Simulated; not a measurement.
# Ru7Hf7, r2SCAN: a self-consistent calculation at fixed positions

Program: an electronic-structure code (development build), plane waves with its own PAW datasets. The cell is a slab in vacuum. It was generated, and needn't be a real material.

## Input

Lengths are in Å, energies in eV and positions fractional. Keys for the starting density, mixing and convergence are left out.

```yaml
crystal:
  lattice:
    - [3.21939, 0.0, 0.0]
    - [0.05986, 3.193897, 0.0]
    - [0.0, 0.0, 33.254096]
  atoms:
    - { symbol: Ru, position: [0.443971, 0.511708, 0.074871] }
    - { symbol: Ru, position: [0.435441, 0.509378, 0.166854] }
    - { symbol: Ru, position: [0.37184, 0.456403, 0.26125] }
    - { symbol: Ru, position: [0.390096, 0.46765, 0.367615] }
    - { symbol: Ru, position: [0.379389, 0.428391, 0.459096] }
    - { symbol: Ru, position: [0.325677, 0.408835, 0.55517] }
    - { symbol: Ru, position: [0.292794, 0.398824, 0.65485] }
    - { symbol: Hf, position: [0.997562, 0.053599, 0.023863] }
    - { symbol: Hf, position: [0.981009, 0.01128, 0.121702] }
    - { symbol: Hf, position: [0.930305, 0.95431, 0.215135] }
    - { symbol: Hf, position: [0.933587, 0.984839, 0.313338] }
    - { symbol: Hf, position: [0.89521, 0.954634, 0.413938] }
    - { symbol: Hf, position: [0.812206, 0.897157, 0.505982] }
    - { symbol: Hf, position: [0.78152, 0.92542, 0.598145] }
kpoints:
  mp_grid: { grid: [6, 6, 1], shift: [0.5, 0.5, 0.0] }
magnetization:
  spin_polarized: false
scf:
  occupations: { method: fermi_dirac, width: 0.0198 }
  lower_state_search: "off"
hamiltonian:
  pseudopotentials: { kind: paw }
  xc: r2scan
basis:
  ecutwfc: 500
```

## Result

- Free energy: -151371.9178 eV per cell, -10812.2798 eV per atom (its zero depends on the PAW datasets)
- Energy extrapolated to zero smearing: -151371.9104 eV per cell
- Valence electrons: 294
- k-points at the start of the run: 18
- Spin: not polarised

Electrons near each atom are the smooth valence density's integral over a sphere (radii in Å: Ru 1.40, Hf 1.40). The spheres may overlap, only waves up to 11 Å⁻¹ are summed, and the values aren't ionic charges.

| Atom | Electrons |
|---|---|
| Ru 1 | 15.35 |
| Ru 2 | 15.47 |
| Ru 3 | 15.36 |
| Ru 4 | 15.30 |
| Ru 5 | 15.50 |
| Ru 6 | 15.48 |
| Ru 7 | 14.81 |
| Hf 8 | 23.90 |
| Hf 9 | 24.31 |
| Hf 10 | 24.27 |
| Hf 11 | 24.02 |
| Hf 12 | 24.30 |
| Hf 13 | 24.27 |
| Hf 14 | 24.18 |

Long-wave Fourier components of the smooth valence density, as its integral over the cell times exp(-iG·r), in electrons:

| h k l | d, Å | Re | Im |
|---|---|---|---|
| 0 0 1 | 33.254 | -58.4 | -102 |
| 0 0 2 | 16.627 | 34.8 | -54.5 |
| 0 0 3 | 11.085 | -4.02 | -2.14 |
| 0 0 4 | 8.313 | -10.5 | -20.0 |
| 0 0 5 | 6.651 | 15.9 | -19.5 |
| 0 0 6 | 5.542 | 0.27 | -1.30 |
| 0 0 7 | 4.751 | 3.78 | -12.1 |
| 0 0 8 | 4.157 | 9.39 | -11.2 |
| 0 0 9 | 3.695 | 11.1 | -2.69 |
| 0 0 10 | 3.325 | 28.4 | -36.2 |
| 1 0 0 | 3.219 | 44.9 | 15.5 |
| 1 0 1 | 3.204 | 14.1 | -47.5 |
| 1 0 -1 | 3.204 | 8.90 | 8.58 |
| 0 1 0 | 3.194 | 52.0 | 4.30 |

This state isn't known to be the ground state.
